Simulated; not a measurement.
# Ga4H4Sr2, a composed functional: a self-consistent calculation at fixed positions

Program: an electronic-structure code (development build), plane waves with its own PAW datasets. The cell is a slab in vacuum. It was generated, and needn't be a real material.

## Input

Lengths are in Å, energies in eV and positions fractional. Keys for the starting density, mixing and convergence are left out.

```yaml
crystal:
  lattice:
    - [4.39115, 0.0, 0.0]
    - [-0.015905, -4.718714, 0.0]
    - [0.0, 0.0, 23.66241642]
  atoms:
    - { symbol: Ga, position: [0.769084, 0.444001, 0.46730717] }
    - { symbol: Ga, position: [0.265531, 0.414395, 0.64018914] }
    - { symbol: Ga, position: [0.781483, 0.537208, 0.35921944] }
    - { symbol: Ga, position: [0.262666, 0.523416, 0.53524759] }
    - { symbol: H, position: [0.746685, 0.106814, 0.47481684] }
    - { symbol: H, position: [0.257982, 0.085327, 0.64078056] }
    - { symbol: H, position: [0.761555, 0.887516, 0.37084419] }
    - { symbol: H, position: [0.245423, 0.868488, 0.52767235] }
    - { symbol: Sr, position: [0.245498, 0.013586, 0.42360999] }
    - { symbol: Sr, position: [0.755068, 0.976734, 0.58182594] }
kpoints:
  mp_grid: { grid: [4, 4, 1], shift: [0.0, 0.5, 0.0] }
magnetization:
  spin_polarized: false
scf:
  occupations: { method: fermi_dirac }
  lower_state_search: "off"
hamiltonian:
  pseudopotentials: { kind: paw }
  xc: { exchange: pbe, correlation: lda }
efield:
  axis: 3
  dipole_correction: true
basis:
  ecutwfc: 420
```

## Result

- Free energy: -22512.2993 eV per cell, -2251.2299 eV per atom (its zero depends on the PAW datasets)
- Energy extrapolated to zero smearing: -22512.2564 eV per cell
- Valence electrons: 76
- k-points at the start of the run: 8
- Spin: not polarised

Electrons near each atom are the smooth valence density's integral over a sphere (radii in Å: Ga 1.40, H 0.66, Sr 1.40). The spheres may overlap, only waves up to 11 Å⁻¹ are summed, and the values aren't ionic charges.

| Atom | Electrons |
|---|---|
| Ga 1 | 12.23 |
| Ga 2 | 12.07 |
| Ga 3 | 11.93 |
| Ga 4 | 12.21 |
| H 5 | 0.73 |
| H 6 | 0.72 |
| H 7 | 0.70 |
| H 8 | 0.72 |
| Sr 9 | 8.03 |
| Sr 10 | 8.02 |

Long-wave Fourier components of the smooth valence density, as its integral over the cell times exp(-iG·r), in electrons:

| h k l | d, Å | Re | Im |
|---|---|---|---|
| 0 0 1 | 23.662 | -62.1 | 0.53 |
| 0 0 2 | 11.831 | 29.9 | -0.74 |
| 0 0 3 | 7.888 | 0.35 | 0.52 |
| 0 0 4 | 5.916 | -12.7 | 0.01 |
| 0 0 5 | 4.732 | 6.26 | -0.57 |
| 0 1 0 | 4.719 | -25.2 | -4.65 |
| 0 1 1 | 4.628 | 24.3 | 4.48 |
| 0 1 -1 | 4.628 | 14.6 | 2.62 |
| 1 0 0 | 4.391 | 1.94 | -0.17 |
| 0 1 2 | 4.383 | -12.0 | -1.99 |
| 0 1 -2 | 4.383 | -2.12 | -0.26 |
| 1 0 1 | 4.317 | 14.9 | -2.80 |
| 1 0 -1 | 4.317 | -17.9 | 3.13 |
| 1 0 2 | 4.117 | -20.6 | 3.82 |

This state isn't known to be the ground state.
